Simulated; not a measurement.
# Mg4I4H4F4, a composed functional: a self-consistent calculation at fixed positions

Program: an electronic-structure code (development build), plane waves with its own PAW datasets. The cell is a known structure type with other elements put in, at an estimated volume. It was generated, and needn't be a real material.

## Input

Lengths are in Å, energies in eV and positions fractional. Keys for the starting density, mixing and convergence are left out.

```yaml
crystal:
  lattice:
    - [12.714765, 0.0, 0.0]
    - [0.0, 3.856264, 0.0]
    - [0.0, 0.0, 5.869184]
  atoms:
    - { symbol: Mg, position: [0.1322, 0.75, 0.5109] }
    - { symbol: Mg, position: [0.3678, 0.25, 0.0109] }
    - { symbol: Mg, position: [0.6322, 0.75, 0.9891] }
    - { symbol: Mg, position: [0.8678, 0.25, 0.4891] }
    - { symbol: I, position: [0.4517, 0.75, 0.7816] }
    - { symbol: I, position: [0.0483, 0.25, 0.2816] }
    - { symbol: I, position: [0.9517, 0.75, 0.7184] }
    - { symbol: I, position: [0.5483, 0.25, 0.2184] }
    - { symbol: H, position: [0.9247, 0.75, 0.916] }
    - { symbol: H, position: [0.5753, 0.25, 0.416] }
    - { symbol: H, position: [0.4247, 0.75, 0.584] }
    - { symbol: H, position: [0.0753, 0.25, 0.084] }
    - { symbol: F, position: [0.2047, 0.25, 0.7473] }
    - { symbol: F, position: [0.2953, 0.75, 0.2473] }
    - { symbol: F, position: [0.7047, 0.25, 0.7527] }
    - { symbol: F, position: [0.7953, 0.75, 0.2527] }
kpoints:
  mp_grid: { grid: [2, 5, 3], shift: [0.0, 0.5, 0.5] }
magnetization:
  spin_polarized: false
scf:
  occupations: { method: gaussian, width: 0.0176 }
  lower_state_search: "off"
hamiltonian:
  pseudopotentials: { kind: paw }
  xc: { exchange: r2scan, correlation: pbe }
basis:
  ecutwfc: 500
```

## Result

- Free energy: -41095.7105 eV per cell, -2568.4819 eV per atom (its zero depends on the PAW datasets)
- Energy extrapolated to zero smearing: -41095.7104 eV per cell
- Valence electrons: 140
- k-points at the start of the run: 12
- Spin: not polarised

Electrons near each atom are the smooth valence density's integral over a sphere (radii in Å: Mg 1.40, I 1.40, H 0.66, F 0.96). The spheres may overlap, only waves up to 11 Å⁻¹ are summed, and the values aren't ionic charges.

| Atom | Electrons |
|---|---|
| Mg 1 | 8.99 |
| Mg 2 | 8.99 |
| Mg 3 | 8.99 |
| Mg 4 | 8.99 |
| I 5 | 15.79 |
| I 6 | 15.79 |
| I 7 | 15.79 |
| I 8 | 15.79 |
| H 9 | 1.16 |
| H 10 | 1.16 |
| H 11 | 1.16 |
| H 12 | 1.16 |
| F 13 | 6.67 |
| F 14 | 6.67 |
| F 15 | 6.67 |
| F 16 | 6.67 |

Long-wave Fourier components of the smooth valence density, as its integral over the cell times exp(-iG·r), in electrons:

| h k l | d, Å | Re | Im |
|---|---|---|---|
| 2 0 0 | 6.357 | 24.7 | 0.00 |
| 1 0 1 | 5.329 | -31.3 | 0.00 |
| 1 0 -1 | 5.329 | -31.3 | 0.00 |
| 2 0 1 | 4.312 | -14.0 | 0.00 |
| 2 0 -1 | 4.312 | 14.0 | 0.00 |
| 3 0 1 | 3.436 | 18.3 | 0.00 |
| 3 0 -1 | 3.436 | 18.3 | 0.00 |
| 2 1 0 | 3.297 | -10.3 | 0.00 |
| 2 -1 0 | 3.297 | 10.3 | 0.00 |
| 0 1 1 | 3.223 | -21.8 | 0.00 |
| 0 1 -1 | 3.223 | 21.8 | 0.00 |
| 4 0 0 | 3.179 | -4.77 | 0.00 |
| 1 1 1 | 3.124 | -19.1 | 0.00 |
| 1 1 -1 | 3.124 | -19.1 | 0.00 |

This state isn't known to be the ground state.
